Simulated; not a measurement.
# Rh2Bi4, r2SCAN: a self-consistent calculation at fixed positions

Program: an electronic-structure code (development build), plane waves with its own PAW datasets. The cell is a known structure type with other elements put in, at an estimated volume. It was generated, and needn't be a real material.

## Input

Lengths are in Å, energies in eV and positions fractional. Keys for the starting density, mixing and convergence are left out.

```yaml
crystal:
  lattice:
    - [-3.36529228, 3.36529228, 2.94021953]
    - [3.36529228, -3.36529228, 2.94021953]
    - [3.36529228, 3.36529228, -2.94021953]
  atoms:
    - { symbol: Rh, position: [0.25, 0.25, 0.0] }
    - { symbol: Rh, position: [0.75, 0.75, 0.0] }
    - { symbol: Bi, position: [0.666, 0.166, 0.832] }
    - { symbol: Bi, position: [0.166, 0.334, 0.5] }
    - { symbol: Bi, position: [0.334, 0.834, 0.168] }
    - { symbol: Bi, position: [0.834, 0.666, 0.5] }
kpoints:
  mp_grid: { grid: [4, 4, 4], shift: [0.0, 0.0, 0.0] }
magnetization:
  spin_polarized: false
scf:
  occupations: { method: fermi_dirac }
  lower_state_search: "off"
hamiltonian:
  pseudopotentials: { kind: paw }
  xc: r2scan
basis:
  ecutwfc: 500
```

## Result

- Free energy: -62475.0379 eV per cell, -10412.5063 eV per atom (its zero depends on the PAW datasets)
- Energy extrapolated to zero smearing: -62474.9835 eV per cell
- Valence electrons: 94
- k-points at the start of the run: 13
- Spin: not polarised

Electrons near each atom are the smooth valence density's integral over a sphere (radii in Å: Rh 1.40, Bi 1.40). The spheres may overlap, only waves up to 11 Å⁻¹ are summed, and the values aren't ionic charges.

| Atom | Electrons |
|---|---|
| Rh 1 | 16.29 |
| Rh 2 | 16.29 |
| Bi 3 | 12.87 |
| Bi 4 | 12.87 |
| Bi 5 | 12.87 |
| Bi 6 | 12.87 |

Long-wave Fourier components of the smooth valence density, as its integral over the cell times exp(-iG·r), in electrons:

| h k l | d, Å | Re | Im |
|---|---|---|---|
| 0 0 1 | 4.759 | 16.7 | 0.00 |
| 1 -1 0 | 4.759 | 16.7 | 0.00 |
| 1 -1 -1 | 3.365 | 6.14 | 0.00 |
| 1 -1 1 | 3.365 | 6.14 | 0.00 |
| 1 1 -1 | 2.940 | 9.61 | 0.00 |
| 0 1 1 | 2.679 | 20.8 | 0.00 |
| 0 1 -2 | 2.679 | -20.8 | 0.00 |
| 1 0 1 | 2.679 | -20.8 | 0.00 |
| 1 0 -2 | 2.679 | 20.8 | 0.00 |
| 1 -2 0 | 2.679 | -20.8 | 0.00 |
| 1 -2 1 | 2.679 | 20.8 | 0.00 |
| 2 -1 0 | 2.679 | 20.8 | 0.00 |
| 2 -1 -1 | 2.679 | -20.8 | 0.00 |
| 0 2 -1 | 2.501 | -24.5 | 0.00 |

This state isn't known to be the ground state.
